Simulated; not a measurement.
# In2Ge4Y4, PBEsol: a self-consistent calculation at fixed positions

Program: an electronic-structure code (development build), plane waves with its own PAW datasets. The cell is a known structure type with other elements put in, at an estimated volume. It was generated, and needn't be a real material.

## Input

Lengths are in Å, energies in eV and positions fractional. Keys for the starting density, mixing and convergence are left out.

```yaml
crystal:
  lattice:
    - [7.29058, 0.0, 0.0]
    - [0.0, 7.29058, 0.0]
    - [0.0, 0.0, 4.20757]
  atoms:
    - { symbol: In, position: [0.0, 0.0, 0.0] }
    - { symbol: In, position: [0.5, 0.5, 0.0] }
    - { symbol: Ge, position: [0.38147, 0.88147, 0.0] }
    - { symbol: Ge, position: [0.11853, 0.38147, 0.0] }
    - { symbol: Ge, position: [0.61853, 0.11853, 0.0] }
    - { symbol: Ge, position: [0.88147, 0.61853, 0.0] }
    - { symbol: "Y", position: [0.17917, 0.67917, 0.5] }
    - { symbol: "Y", position: [0.32083, 0.17917, 0.5] }
    - { symbol: "Y", position: [0.82083, 0.32083, 0.5] }
    - { symbol: "Y", position: [0.67917, 0.82083, 0.5] }
kpoints:
  mp_grid: { grid: [3, 3, 4], shift: [0.0, 0.0, 0.0] }
magnetization:
  spin_polarized: false
scf:
  occupations: { method: cold, width: 0.0162 }
  lower_state_search: "off"
hamiltonian:
  pseudopotentials: { kind: paw }
  xc: pbesol
basis:
  ecutwfc: 420
```

## Result

- Free energy: -43253.1123 eV per cell, -4325.3112 eV per atom (its zero depends on the PAW datasets)
- Energy extrapolated to zero smearing: -43253.1120 eV per cell
- Valence electrons: 126
- k-points at the start of the run: 9
- Spin: not polarised

Electrons near each atom are the smooth valence density's integral over a sphere (radii in Å: In 1.40, Ge 1.40, Y 1.40). The spheres may overlap, only waves up to 11 Å⁻¹ are summed, and the values aren't ionic charges.

| Atom | Electrons |
|---|---|
| In 1 | 11.46 |
| In 2 | 11.46 |
| Ge 3 | 13.15 |
| Ge 4 | 13.15 |
| Ge 5 | 13.15 |
| Ge 6 | 13.15 |
| Y 7 | 8.91 |
| Y 8 | 8.91 |
| Y 9 | 8.91 |
| Y 10 | 8.91 |

Long-wave Fourier components of the smooth valence density, as its integral over the cell times exp(-iG·r), in electrons:

| h k l | d, Å | Re | Im |
|---|---|---|---|
| 1 1 0 | 5.155 | -11.3 | 0.00 |
| 1 -1 0 | 5.155 | -11.3 | 0.00 |
| 0 0 1 | 4.208 | 35.8 | 0.00 |
| 0 2 0 | 3.645 | 4.98 | 0.00 |
| 2 0 0 | 3.645 | 4.98 | 0.00 |
| 1 2 0 | 3.260 | 11.5 | 0.00 |
| 1 -2 0 | 3.260 | -11.5 | 0.00 |
| 2 1 0 | 3.260 | -11.5 | 0.00 |
| 2 -1 0 | 3.260 | 11.5 | 0.00 |
| 1 1 1 | 3.260 | -1.46 | 0.00 |
| 1 1 -1 | 3.260 | -1.46 | 0.00 |
| 1 -1 1 | 3.260 | -1.46 | 0.00 |
| 1 -1 -1 | 3.260 | -1.46 | 0.00 |
| 0 2 1 | 2.755 | 28.6 | 0.00 |

This state isn't known to be the ground state.
